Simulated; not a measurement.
# PdCl4N, PBE with spin-orbit coupling: a self-consistent calculation at fixed positions

Program: an electronic-structure code (development build), plane waves with its own PAW datasets. The cell is a known structure type with other elements put in, then strained and with its atoms displaced. It was generated, and needn't be a real material.

## Input

Lengths are in Å, energies in eV and positions fractional. Keys for the starting density, mixing and convergence are left out.

```yaml
crystal:
  lattice:
    - [8.662163, 0.003301, -0.160965]
    - [0.021447, 8.467604, -0.03868]
    - [-0.091489, -0.025282, 4.080005]
  atoms:
    - { symbol: Pd, position: [0.024376, 0.986074, 0.007644] }
    - { symbol: Cl, position: [0.0848, 0.266345, 0.080321] }
    - { symbol: Cl, position: [0.75084, 0.081768, 0.079886] }
    - { symbol: Cl, position: [0.258411, 0.922768, 0.074305] }
    - { symbol: "N", position: [0.006265, 0.02851, 0.610065] }
    - { symbol: Cl, position: [0.931461, 0.733551, 0.093053] }
kpoints:
  mp_grid: { grid: [2, 2, 5], shift: [0.5, 0.0, 0.5] }
magnetization:
  noncollinear: true
  spin_orbit: true
scf:
  occupations: { method: methfessel_paxton, width: 0.2389 }
hamiltonian:
  pseudopotentials: { kind: paw_fr }
  xc: pbe
basis:
  ecutwfc: 420
```

## Result

- Free energy: -11672.5414 eV per cell, -1945.4236 eV per atom (its zero depends on the PAW datasets)
- Energy extrapolated to zero smearing: -11672.5310 eV per cell
- Valence electrons: 51
- k-points at the start of the run: 10
- Spin: spinor wavefunctions, with every site's spin moment under 0.01 μB

Electrons near each atom are the smooth valence density's integral over a sphere (radii in Å: Pd 1.40, Cl 1.28, N 1.02). The spheres may overlap, only waves up to 11 Å⁻¹ are summed, and the values aren't ionic charges.

| Atom | Electrons |
|---|---|
| Pd 1 | 18.02 |
| Cl 2 | 6.02 |
| Cl 3 | 6.01 |
| Cl 4 | 6.26 |
| N 5 | 4.71 |
| Cl 6 | 6.08 |

Long-wave Fourier components of the smooth valence density, as its integral over the cell times exp(-iG·r), in electrons:

| h k l | d, Å | Re | Im |
|---|---|---|---|
| 1 0 0 | 8.656 | 32.3 | -3.26 |
| 0 1 0 | 8.467 | 31.2 | 0.40 |
| 1 1 0 | 6.061 | 18.9 | -1.85 |
| 1 -1 0 | 6.045 | 18.1 | -3.18 |
| 2 0 0 | 4.328 | 12.9 | -4.57 |
| 0 2 0 | 4.234 | 12.9 | 0.88 |
| 0 0 1 | 4.077 | 27.2 | -7.46 |
| 2 1 0 | 3.858 | 0.59 | -2.46 |
| 2 -1 0 | 3.850 | 14.8 | -5.11 |
| 1 2 0 | 3.807 | 16.9 | -1.22 |
| 1 -2 0 | 3.799 | -0.21 | -2.60 |
| 1 0 -1 | 3.748 | 16.6 | -0.18 |
| 0 1 -1 | 3.689 | 15.6 | 2.85 |
| 0 1 1 | 3.658 | 16.8 | 0.00 |

A later search on this cell and these settings reached a state 43 meV per atom lower, so the state above isn't the ground state.
